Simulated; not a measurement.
# MnF3K, r2SCAN +U with spin-orbit coupling: a self-consistent calculation at fixed positions

Program: an electronic-structure code (development build), plane waves with its own PAW datasets. The cell is strained, with displaced atoms. It was generated, and needn't be a real material.

## Input

Lengths are in Å, energies in eV and positions fractional. Keys for the starting density, mixing and convergence are left out.

```yaml
crystal:
  lattice:
    - [4.134023, -0.003492, -0.031749]
    - [-0.003492, 4.000797, -0.023186]
    - [-0.031749, -0.023186, 4.023363]
  atoms:
    - { symbol: Mn, position: [0.504472, 0.515721, 0.504415], spin: 4.5, spin_axis: [-0.00789, -0.00576, 0.99995] }
    - { symbol: F, position: [0.013778, 0.49205, 0.4848] }
    - { symbol: F, position: [0.507353, 0.997931, 0.470606] }
    - { symbol: F, position: [0.517082, 0.477566, 0.000674] }
    - { symbol: K, position: [0.012165, 0.006569, 0.991984] }
kpoints:
  mp_grid: { grid: [4, 5, 5], shift: [0.5, 0.0, 0.0] }
magnetization:
  noncollinear: true
  spin_orbit: true
scf:
  occupations: { method: fermi_dirac }
hamiltonian:
  pseudopotentials: { kind: paw_fr }
  xc: r2scan
  hubbard:
    projectors: all-electron-ortho-atomic
    sites: [{ species: Mn, l: d, u_eff: 3.19 }]
basis:
  ecutwfc: 500
```

## Result

- Free energy: -7879.5833 eV per cell, -1575.9167 eV per atom (its zero depends on the PAW datasets)
- Energy extrapolated to zero smearing: -7879.5833 eV per cell
- Valence electrons: 45
- k-points at the start of the run: 100
- Spin: spinor wavefunctions
- Total spin moment of the cell: about (0.0, 0.0, 5.0) μB

Electrons near each atom are the smooth valence density's integral over a sphere (radii in Å: Mn 1.40, F 0.96, K 1.40). The spheres may overlap, only waves up to 11 Å⁻¹ are summed, and the values aren't ionic charges. The spin moments are the program's own, under a smooth weight round each atom that overlaps its neighbours', so an atom can show some of a neighbour's spin and they needn't add up to the total.

| Atom | Electrons | Spin moment (x, y, z), μB |
|---|---|---|
| Mn 1 | 14.57 | -0.03, -0.03, 4.37 |
| F 2 | 6.78 | 0.00, 0.00, 0.34 |
| F 3 | 6.80 | 0.00, 0.00, 0.43 |
| F 4 | 6.80 | 0.00, 0.00, 0.41 |
| K 5 | 7.84 | 0.00, 0.00, 0.00 |

Eigenvalues of the Hubbard occupation matrices (spin and orbital together):

- Mn 1 3d: 0.03 0.03 0.03 0.07 0.08 0.99 0.99 1.00 1.00 1.00

Long-wave Fourier components of the smooth valence density, as its integral over the cell times exp(-iG·r), in electrons:

| h k l | d, Å | Re | Im |
|---|---|---|---|
| 1 0 0 | 4.134 | -11.8 | 0.27 |
| 0 0 1 | 4.023 | -11.7 | -1.13 |
| 0 1 0 | 4.001 | -11.7 | -0.20 |
| 1 0 -1 | 2.906 | 9.53 | -0.32 |
| 1 -1 0 | 2.877 | 9.39 | 0.27 |
| 1 1 0 | 2.872 | 9.40 | -1.29 |
| 1 0 1 | 2.861 | 9.45 | 0.61 |
| 0 1 -1 | 2.853 | 9.54 | -1.26 |
| 0 1 1 | 2.820 | 9.40 | -2.24 |
| 1 1 -1 | 2.359 | 9.00 | -1.23 |
| 1 -1 -1 | 2.343 | 8.72 | -4.55 |
| 1 -1 1 | 2.338 | 8.89 | -1.10 |
| 1 1 1 | 2.317 | 9.00 | 2.22 |
| 2 0 0 | 2.067 | 23.3 | -2.91 |

This state isn't known to be the ground state.
